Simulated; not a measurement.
# Ag2Hg2As2S6, revPBE: a self-consistent calculation at fixed positions

Program: an electronic-structure code (development build), plane waves with its own PAW datasets. The cell is disordered. It was generated, and needn't be a real material. It carries a charge of +1 e.

## Input

Lengths are in Å, energies in eV and positions fractional. Keys for the starting density, mixing and convergence are left out.

```yaml
crystal:
  lattice:
    - [7.682718, -1.010142, 0.56938]
    - [0.71036, 6.598047, -1.037402]
    - [0.330843, -0.265764, 5.285293]
  atoms:
    - { symbol: Ag, position: [0.509878, 0.312681, 0.434125] }
    - { symbol: Ag, position: [0.812037, 0.601321, 0.66351] }
    - { symbol: Hg, position: [0.264126, 0.191312, 0.900181] }
    - { symbol: Hg, position: [0.791216, 0.037625, 0.549822] }
    - { symbol: As, position: [0.992864, 0.513954, 0.100115] }
    - { symbol: As, position: [0.117954, 0.319555, 0.470061] }
    - { symbol: S, position: [0.128953, 0.905247, 0.308718] }
    - { symbol: S, position: [0.48568, 0.813199, 0.677067] }
    - { symbol: S, position: [0.332652, 0.583517, 0.185861] }
    - { symbol: S, position: [0.91574, 0.066326, 0.031117] }
    - { symbol: S, position: [0.664336, 0.677815, 0.212997] }
    - { symbol: S, position: [0.144589, 0.781498, 0.796715] }
kpoints:
  mp_grid: { grid: [3, 3, 4], shift: [0.0, 0.5, 0.5] }
magnetization:
  spin_polarized: false
scf:
  occupations: { method: fermi_dirac }
  lower_state_search: "off"
hamiltonian:
  pseudopotentials: { kind: paw }
  xc: revpbe
total_charge: 1
basis:
  ecutwfc: 420
```

## Result

- Free energy: -57989.4888 eV per cell, -4832.4574 eV per atom (its zero depends on the PAW datasets)
- Energy extrapolated to zero smearing: -57989.3833 eV per cell
- Valence electrons: 143
- k-points at the start of the run: 18
- Spin: not polarised

Electrons near each atom are the smooth valence density's integral over a sphere (radii in Å: Ag 1.40, Hg 1.40, As 1.40, S 1.32). The spheres may overlap, only waves up to 11 Å⁻¹ are summed, and the values aren't ionic charges.

| Atom | Electrons |
|---|---|
| Ag 1 | 17.74 |
| Ag 2 | 17.81 |
| Hg 3 | 18.45 |
| Hg 4 | 18.44 |
| As 5 | 13.58 |
| As 6 | 13.60 |
| S 7 | 5.00 |
| S 8 | 4.94 |
| S 9 | 4.97 |
| S 10 | 5.01 |
| S 11 | 4.98 |
| S 12 | 4.98 |

Long-wave Fourier components of the smooth valence density, as the integral over the cell of the density times exp(-iG·r), in electrons:

| h k l | d, Å | Re | Im |
|---|---|---|---|
| 1 0 0 | 7.692 | 17.0 | 2.36 |
| 0 1 0 | 6.585 | -10.7 | -20.2 |
| 0 0 1 | 5.150 | -23.0 | 7.33 |
| 1 -1 0 | 5.020 | 18.5 | -6.59 |
| 1 1 0 | 4.986 | -26.3 | 7.70 |
| 1 0 1 | 4.580 | 3.53 | -23.4 |
| 0 1 -1 | 4.502 | 2.53 | -0.93 |
| 1 -1 1 | 4.115 | 2.31 | -1.14 |
| 1 0 -1 | 4.031 | 17.3 | -26.4 |
| 2 0 0 | 3.846 | -10.2 | 4.75 |
| 0 1 1 | 3.722 | -7.24 | 19.6 |
| 1 1 -1 | 3.690 | -20.9 | -2.91 |
| 1 1 1 | 3.483 | -2.82 | -28.3 |
| 2 -1 0 | 3.331 | -13.5 | 5.88 |

This state isn't known to be the ground state.
